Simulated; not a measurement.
# RbLaO2, HSE06 with spin-orbit coupling: a self-consistent calculation at fixed positions

Program: an electronic-structure code (development build), plane waves with its own PAW datasets. The cell is a known structure type with other elements put in, then strained and with its atoms displaced. It was generated, and needn't be a real material.

## Input

Lengths are in Å, energies in eV and positions fractional. Keys for the starting density, mixing and convergence are left out.

```yaml
crystal:
  lattice:
    - [3.823257, -0.04259, 0.009314]
    - [-1.948513, 3.268964, 0.028608]
    - [-1.908224, 1.168595, 6.54406]
  atoms:
    - { symbol: Rb, position: [0.979217, 0.91456, 0.012643] }
    - { symbol: La, position: [0.449726, 0.498854, 0.505938] }
    - { symbol: O, position: [0.209509, 0.754422, 0.716896] }
    - { symbol: O, position: [0.767567, 0.254433, 0.283404] }
kpoints:
  mp_grid: { grid: [3, 3, 2], shift: [0, 0, 0] }
magnetization:
  noncollinear: true
  spin_orbit: true
scf:
  occupations: { method: cold, width: 0.0379 }
hamiltonian:
  pseudopotentials: { kind: paw_fr }
  xc: hse06
basis:
  ecutwfc: 420
```

## Result

The hybrid ran on the mesh above. Its free energy and density were then corrected to a 6×6×3 mesh, by adding the change that a PBE run showed between the two meshes.

- Free energy: -10661.1861 eV per cell, -2665.2965 eV per atom (its zero depends on the PAW datasets)
- Valence electrons: 32
- k-points at the start of the run: 10
- Spin: spinor wavefunctions, with every site's spin moment under 0.01 μB

Electrons near each atom are the smooth valence density's integral over a sphere (radii in Å: Rb 1.40, La 1.40, O 0.95). The spheres may overlap, only waves up to 11 Å⁻¹ are summed, and the values aren't ionic charges.

| Atom | Electrons |
|---|---|
| Rb 1 | 7.54 |
| La 2 | 8.10 |
| O 3 | 5.61 |
| O 4 | 5.62 |

Long-wave Fourier components of the smooth valence density, as the integral over the cell of the density times exp(-iG·r), in electrons:

| h k l | d, Å | Re | Im |
|---|---|---|---|
| 0 0 1 | 6.537 | -3.52 | -0.27 |
| 1 -1 -1 | 3.283 | 0.38 | -3.03 |
| 0 0 2 | 3.268 | 0.27 | -1.05 |
| 1 0 0 | 3.225 | 2.08 | -0.67 |
| 0 1 0 | 3.193 | -0.49 | 2.27 |
| 1 -1 0 | 3.145 | -1.13 | -1.36 |
| 0 1 1 | 3.101 | -1.09 | 2.06 |
| 1 0 -1 | 3.082 | -1.21 | 1.67 |
| 1 -1 -2 | 2.760 | 15.3 | 1.24 |
| 1 0 1 | 2.734 | 15.0 | 1.68 |
| 0 1 -1 | 2.682 | 14.5 | 1.97 |
| 1 -1 1 | 2.530 | 3.12 | -1.96 |
| 0 1 2 | 2.526 | 3.36 | 1.29 |
| 1 0 -2 | 2.490 | 2.27 | -0.06 |

This state isn't known to be the ground state.
